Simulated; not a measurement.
# La3Sn7Ca2, PBE: a self-consistent calculation at fixed positions

Program: an electronic-structure code (development build), plane waves with its own PAW datasets. The cell is a known structure type with other elements put in, at an estimated volume. It was generated, and needn't be a real material.

## Input

Lengths are in Å, energies in eV and positions fractional. Keys for the starting density, mixing and convergence are left out.

```yaml
crystal:
  lattice:
    - [4.678335, 0.0, 0.0]
    - [2.339168, -14.065583, 0.0]
    - [0.0, 0.0, -4.688528]
  atoms:
    - { symbol: La, position: [0.1845, 0.631, 0.0] }
    - { symbol: La, position: [0.8155, 0.369, 0.0] }
    - { symbol: Sn, position: [0.0907, 0.8186, 0.5] }
    - { symbol: Sn, position: [0.9093, 0.1814, 0.5] }
    - { symbol: La, position: [0.5, 0.0, 0.5] }
    - { symbol: Sn, position: [0.0, 0.0, 0.0] }
    - { symbol: Sn, position: [0.2822, 0.4356, 0.5] }
    - { symbol: Sn, position: [0.7178, 0.5644, 0.5] }
    - { symbol: Sn, position: [0.4095, 0.181, 0.0] }
    - { symbol: Sn, position: [0.5905, 0.819, 0.0] }
    - { symbol: Ca, position: [0.3717, 0.2566, 0.5] }
    - { symbol: Ca, position: [0.6283, 0.7434, 0.5] }
kpoints:
  mp_grid: { grid: [4, 2, 4], shift: [0.5, 0.5, 0.5] }
magnetization:
  spin_polarized: false
scf:
  occupations: { method: fermi_dirac }
  lower_state_search: "off"
hamiltonian:
  pseudopotentials: { kind: paw }
  xc: pbe
basis:
  ecutwfc: 420
```

## Result

- Free energy: -64552.6205 eV per cell, -5379.3850 eV per atom (its zero depends on the PAW datasets)
- Energy extrapolated to zero smearing: -64552.4837 eV per cell
- Valence electrons: 151
- k-points at the start of the run: 8
- Spin: not polarised

Electrons near each atom are the smooth valence density's integral over a sphere (radii in Å: La 1.40, Sn 1.40, Ca 1.40). The spheres may overlap, only waves up to 11 Å⁻¹ are summed, and the values aren't ionic charges.

| Atom | Electrons |
|---|---|
| La 1 | 8.19 |
| La 2 | 8.19 |
| Sn 3 | 12.44 |
| Sn 4 | 12.44 |
| La 5 | 8.28 |
| Sn 6 | 12.18 |
| Sn 7 | 12.43 |
| Sn 8 | 12.43 |
| Sn 9 | 12.44 |
| Sn 10 | 12.44 |
| Ca 11 | 9.28 |
| Ca 12 | 9.28 |

Long-wave Fourier components of the smooth valence density, as its integral over the cell times exp(-iG·r), in electrons:

| h k l | d, Å | Re | Im |
|---|---|---|---|
| 0 1 0 | 14.066 | 6.85 | 0.00 |
| 0 2 0 | 7.033 | -12.7 | 0.00 |
| 0 0 1 | 4.689 | -19.5 | 0.00 |
| 0 3 0 | 4.689 | -19.1 | 0.00 |
| 1 0 0 | 4.615 | -5.61 | 0.00 |
| 1 1 0 | 4.615 | -5.61 | 0.00 |
| 0 1 1 | 4.448 | 15.1 | 0.00 |
| 0 1 -1 | 4.448 | 15.1 | 0.00 |
| 1 2 0 | 4.186 | 14.8 | 0.00 |
| 1 -1 0 | 4.186 | 14.8 | 0.00 |
| 0 2 1 | 3.901 | 3.41 | 0.00 |
| 0 2 -1 | 3.901 | 3.41 | 0.00 |
| 1 3 0 | 3.597 | 5.52 | 0.00 |
| 1 -2 0 | 3.597 | 5.52 | 0.00 |

This state isn't known to be the ground state.
